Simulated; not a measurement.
# SBi2Fe2, r2SCAN: a self-consistent calculation at fixed positions

Program: an electronic-structure code (development build), plane waves with its own PAW datasets. The cell is a known structure type with other elements put in, at an estimated volume. It was generated, and needn't be a real material.

## Input

Lengths are in Å, energies in eV and positions fractional. Keys for the starting density, mixing and convergence are left out.

```yaml
crystal:
  lattice:
    - [0.0, 3.91212938, 0.0]
    - [3.91212938, 0.0, 0.0]
    - [1.95606419, 1.95606419, -6.13966005]
  atoms:
    - { symbol: S, position: [0.0, 0.0, 0.0] }
    - { symbol: Bi, position: [0.353, 0.353, 0.294] }
    - { symbol: Bi, position: [0.647, 0.647, 0.706] }
    - { symbol: Fe, position: [0.5, 0.0, 0.0], spin: 4.0 }
    - { symbol: Fe, position: [0.0, 0.5, 0.0], spin: -4.0 }
kpoints:
  mp_grid: { grid: [5, 5, 3], shift: [0.0, 0.0, 0.5] }
magnetization:
  spin_polarized: true
scf:
  occupations: { method: fermi_dirac }
hamiltonian:
  pseudopotentials: { kind: paw }
  xc: r2scan
basis:
  ecutwfc: 500
```

## Result

- Free energy: -34697.3984 eV per cell, -6939.4797 eV per atom (its zero depends on the PAW datasets)
- Energy extrapolated to zero smearing: -34697.3671 eV per cell
- Valence electrons: 68
- k-points at the start of the run: 38
- Spin: collinear
- Total spin moment of the cell: about -2.0 μB

Electrons near each atom are the smooth valence density's integral over a sphere (radii in Å: S 1.32, Bi 1.40, Fe 1.40). The spheres may overlap, only waves up to 11 Å⁻¹ are summed, and the values aren't ionic charges. The spin moments are the program's own, from other spheres that don't overlap.

| Atom | Electrons | Spin moment, μB |
|---|---|---|
| S 1 | 6.75 | -0.01 |
| Bi 2 | 12.94 | 0.05 |
| Bi 3 | 12.94 | 0.05 |
| Fe 4 | 16.96 | -1.10 |
| Fe 5 | 16.95 | -1.10 |

Long-wave Fourier components of the smooth valence density, as its integral over the cell times exp(-iG·r), in electrons:

| h k l | d, Å | Re | Im |
|---|---|---|---|
| 0 0 1 | 6.140 | 27.3 | 0.00 |
| 0 1 0 | 3.728 | -8.15 | 0.00 |
| 0 1 1 | 3.728 | -8.15 | 0.00 |
| 1 0 0 | 3.728 | -8.15 | 0.00 |
| 1 0 1 | 3.728 | -8.15 | 0.00 |
| 0 0 2 | 3.070 | 12.2 | 0.00 |
| 0 1 2 | 2.828 | 16.1 | 0.00 |
| 0 1 -1 | 2.828 | 16.1 | 0.00 |
| 1 0 2 | 2.828 | 16.1 | 0.00 |
| 1 0 -1 | 2.828 | 16.1 | 0.00 |
| 1 -1 0 | 2.766 | -5.39 | 0.00 |
| 1 1 1 | 2.766 | -5.39 | 0.00 |
| 1 -1 1 | 2.522 | -22.3 | 0.00 |
| 1 -1 -1 | 2.522 | -22.3 | 0.00 |

This state isn't known to be the ground state.
